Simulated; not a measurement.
# Rb2Cr2Cl8, revPBE: a self-consistent calculation at fixed positions

Program: an electronic-structure code (development build), plane waves with its own PAW datasets. The cell is a known structure type with other elements put in, then strained and with its atoms displaced. It was generated, and needn't be a real material.

## Input

Lengths are in Å, energies in eV and positions fractional. Keys for the starting density, mixing and convergence are left out.

```yaml
crystal:
  lattice:
    - [5.336537, -0.030514, -0.009759]
    - [-0.058497, 7.957912, 0.017182]
    - [-0.35387, 0.032362, 9.068508]
  atoms:
    - { symbol: Rb, position: [0.577687, 0.082127, 0.628826] }
    - { symbol: Rb, position: [0.565271, 0.931839, 0.118245] }
    - { symbol: Cr, position: [0.456438, 0.726158, 0.794115] }
    - { symbol: Cr, position: [0.474424, 0.282979, 0.290727] }
    - { symbol: Cl, position: [0.082366, 0.480475, 0.129632] }
    - { symbol: Cl, position: [0.163233, 0.925208, 0.849899] }
    - { symbol: Cl, position: [0.809112, 0.576271, 0.014478] }
    - { symbol: Cl, position: [0.097336, 0.530178, 0.636402] }
    - { symbol: Cl, position: [0.815791, 0.414528, 0.511466] }
    - { symbol: Cl, position: [0.173164, 0.076792, 0.345376] }
    - { symbol: Cl, position: [0.886855, 0.87899, 0.397571] }
    - { symbol: Cl, position: [0.87683, 0.117547, 0.899318] }
kpoints:
  mp_grid: { grid: [4, 3, 2], shift: [0.5, 0.5, 0.0] }
magnetization:
  spin_polarized: false
scf:
  occupations: { method: methfessel_paxton, width: 0.1621 }
  lower_state_search: "off"
hamiltonian:
  pseudopotentials: { kind: paw }
  xc: revpbe
basis:
  ecutwfc: 420
```

## Result

- Free energy: -21959.2554 eV per cell, -1829.9380 eV per atom (its zero depends on the PAW datasets)
- Energy extrapolated to zero smearing: -21959.2178 eV per cell
- Valence electrons: 102
- k-points at the start of the run: 12
- Spin: not polarised

Electrons near each atom are the smooth valence density's integral over a sphere (radii in Å: Rb 1.40, Cr 1.40, Cl 1.28). The spheres may overlap, only waves up to 11 Å⁻¹ are summed, and the values aren't ionic charges.

| Atom | Electrons |
|---|---|
| Rb 1 | 7.51 |
| Rb 2 | 7.51 |
| Cr 3 | 12.78 |
| Cr 4 | 12.75 |
| Cl 5 | 6.42 |
| Cl 6 | 6.31 |
| Cl 7 | 6.43 |
| Cl 8 | 6.28 |
| Cl 9 | 6.31 |
| Cl 10 | 6.29 |
| Cl 11 | 6.27 |
| Cl 12 | 6.30 |

Long-wave Fourier components of the smooth valence density, as its integral over the cell times exp(-iG·r), in electrons:

| h k l | d, Å | Re | Im |
|---|---|---|---|
| 0 0 1 | 9.068 | 0.97 | 0.23 |
| 0 1 0 | 7.957 | 6.29 | -0.35 |
| 0 1 1 | 5.997 | -18.6 | 12.7 |
| 0 1 -1 | 5.965 | 19.7 | 11.3 |
| 1 0 0 | 5.332 | -7.56 | 2.85 |
| 1 0 -1 | 4.680 | -1.38 | -0.30 |
| 0 0 2 | 4.534 | -10.4 | 7.48 |
| 1 0 1 | 4.516 | 0.56 | 0.05 |
| 1 -1 0 | 4.456 | -9.88 | -0.89 |
| 1 1 0 | 4.403 | -5.56 | 0.85 |
| 1 -1 -1 | 4.059 | 16.9 | 23.9 |
| 1 1 -1 | 4.010 | -16.1 | -23.3 |
| 0 2 0 | 3.979 | 6.26 | 0.22 |
| 0 1 2 | 3.949 | -5.10 | 13.4 |

This state isn't known to be the ground state.
